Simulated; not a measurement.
# Bi4Ag4, PBE0: a self-consistent calculation at fixed positions

Program: an electronic-structure code (development build), plane waves with its own PAW datasets. The cell is a known structure type with other elements put in, then strained and with its atoms displaced. It was generated, and needn't be a real material.

## Input

Lengths are in Å, energies in eV and positions fractional. Keys for the starting density, mixing and convergence are left out.

```yaml
crystal:
  lattice:
    - [5.399425, -0.000236, -0.003531]
    - [-0.000192, 4.40526, 0.000778]
    - [-0.005353, 0.001446, 8.184067]
  atoms:
    - { symbol: Bi, position: [0.259194, 0.497194, 0.164758] }
    - { symbol: Bi, position: [0.763186, 0.495019, 0.835467] }
    - { symbol: Ag, position: [0.250996, 0.984824, 0.411228] }
    - { symbol: Ag, position: [0.737081, 0.016275, 0.585511] }
    - { symbol: Bi, position: [0.254671, 0.994436, 0.755063] }
    - { symbol: Bi, position: [0.743146, 0.003432, 0.239378] }
    - { symbol: Ag, position: [0.988259, 0.487801, 0.494243] }
    - { symbol: Ag, position: [0.489926, 0.500547, 0.510549] }
kpoints:
  mp_grid: { grid: [2, 3, 1], shift: [0, 0, 0] }
magnetization:
  spin_polarized: false
scf:
  occupations: { method: fermi_dirac, width: 0.0375 }
hamiltonian:
  pseudopotentials: { kind: paw }
  xc: pbe0
basis:
  ecutwfc: 420
```

## Result

The hybrid ran on the mesh above. Its free energy and density were then corrected to a 4×4×3 mesh, by adding the change that a PBE run showed between the two meshes.

- Free energy: -79960.5109 eV per cell, -9995.0639 eV per atom (its zero depends on the PAW datasets)
- Valence electrons: 136
- k-points at the start of the run: 4
- Spin: not polarised

Electrons near each atom are the smooth valence density's integral over a sphere (radii in Å: Bi 1.40, Ag 1.40). The spheres may overlap, only waves up to 11 Å⁻¹ are summed, and the values aren't ionic charges.

| Atom | Electrons |
|---|---|
| Bi 1 | 12.74 |
| Bi 2 | 12.74 |
| Ag 3 | 18.32 |
| Ag 4 | 18.34 |
| Bi 5 | 12.74 |
| Bi 6 | 12.73 |
| Ag 7 | 18.28 |
| Ag 8 | 18.32 |

Long-wave Fourier components of the smooth valence density, as its integral over the cell times exp(-iG·r), in electrons:

| h k l | d, Å | Re | Im |
|---|---|---|---|
| 0 0 1 | 8.184 | -51.0 | 0.24 |
| 1 0 0 | 5.399 | -2.02 | 0.09 |
| 1 0 -1 | 4.510 | 14.4 | 0.81 |
| 1 0 1 | 4.504 | -11.9 | -0.63 |
| 0 1 0 | 4.405 | -0.15 | -1.63 |
| 0 0 2 | 4.092 | 13.6 | -1.32 |
| 0 1 1 | 3.880 | -3.75 | 0.25 |
| 0 1 -1 | 3.878 | -5.80 | 1.61 |
| 1 -1 0 | 3.413 | -5.43 | 0.83 |
| 1 1 0 | 3.413 | 1.41 | -1.19 |
| 1 0 -2 | 3.263 | -10.2 | -4.00 |
| 1 0 2 | 3.259 | 10.3 | 5.40 |
| 1 -1 -1 | 3.152 | -14.1 | -0.10 |
| 1 1 -1 | 3.151 | -18.4 | 0.85 |

This state isn't known to be the ground state.
